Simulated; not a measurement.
# Au2Ti2, a composed functional: a self-consistent calculation at fixed positions

Program: an electronic-structure code (development build), plane waves with its own PAW datasets. The cell matches entry 1510312 of the Crystallography Open Database, at 1.022 times its volume per atom.

## Input

Lengths are in Å, energies in eV and positions fractional. Keys for the starting density, mixing and convergence are left out.

```yaml
crystal:
  lattice:
    - [6.55644321, 0.0, 0.0]
    - [0.0, 3.27822161, 0.0]
    - [0.0, 0.0, 3.27822161]
  atoms:
    - { symbol: Au, position: [0.0, 0.0, 0.0] }
    - { symbol: Au, position: [0.5, 0.0, 0.0] }
    - { symbol: Ti, position: [0.25, 0.5, 0.5] }
    - { symbol: Ti, position: [0.75, 0.5, 0.5] }
kpoints:
  mp_grid: { grid: [3, 6, 6], shift: [0.0, 0.5, 0.5] }
magnetization:
  spin_polarized: true
scf:
  occupations: { method: fermi_dirac }
hamiltonian:
  pseudopotentials: { kind: paw }
  xc:
    exchange: { pbe: { weight: 1.0, kappa: 0.617, mu: 0.1137 } }
    correlation: { pbe: 1.0 }
basis:
  ecutwfc: 420
```

## Result

- Free energy: -30878.5150 eV per cell, -7719.6287 eV per atom (its zero depends on the PAW datasets)
- Energy extrapolated to zero smearing: -30878.4208 eV per cell
- Valence electrons: 62
- k-points at the start of the run: 12
- Spin: collinear
- Total spin moment of the cell: about 1.5 μB

Electrons near each atom are the smooth valence density's integral over a sphere (radii in Å: Au 1.40, Ti 1.40). The spheres may overlap, only waves up to 11 Å⁻¹ are summed, and the values aren't ionic charges. The spin moments are the program's own, from other spheres that don't overlap.

| Atom | Electrons | Spin moment, μB |
|---|---|---|
| Au 1 | 17.94 | 0.06 |
| Au 2 | 17.94 | 0.06 |
| Ti 3 | 10.76 | 0.55 |
| Ti 4 | 10.76 | 0.55 |

Long-wave Fourier components of the smooth valence density, as its integral over the cell times exp(-iG·r), in electrons:

| h k l | d, Å | Re | Im |
|---|---|---|---|
| 0 0 1 | 3.278 | 9.69 | 0.00 |
| 0 1 0 | 3.278 | 9.69 | 0.00 |
| 2 0 0 | 3.278 | 9.69 | 0.00 |
| 0 1 1 | 2.318 | 28.8 | 0.00 |
| 0 1 -1 | 2.318 | 28.8 | 0.00 |
| 2 0 1 | 2.318 | 28.8 | 0.00 |
| 2 0 -1 | 2.318 | 28.8 | 0.00 |
| 2 1 0 | 2.318 | 28.8 | 0.00 |
| 2 -1 0 | 2.318 | 28.8 | 0.00 |
| 2 1 1 | 1.893 | 3.66 | 0.00 |
| 2 1 -1 | 1.893 | 3.66 | 0.00 |
| 2 -1 1 | 1.893 | 3.66 | 0.00 |
| 2 -1 -1 | 1.893 | 3.66 | 0.00 |
| 0 0 2 | 1.639 | 16.6 | 0.00 |

This state isn't known to be the ground state.
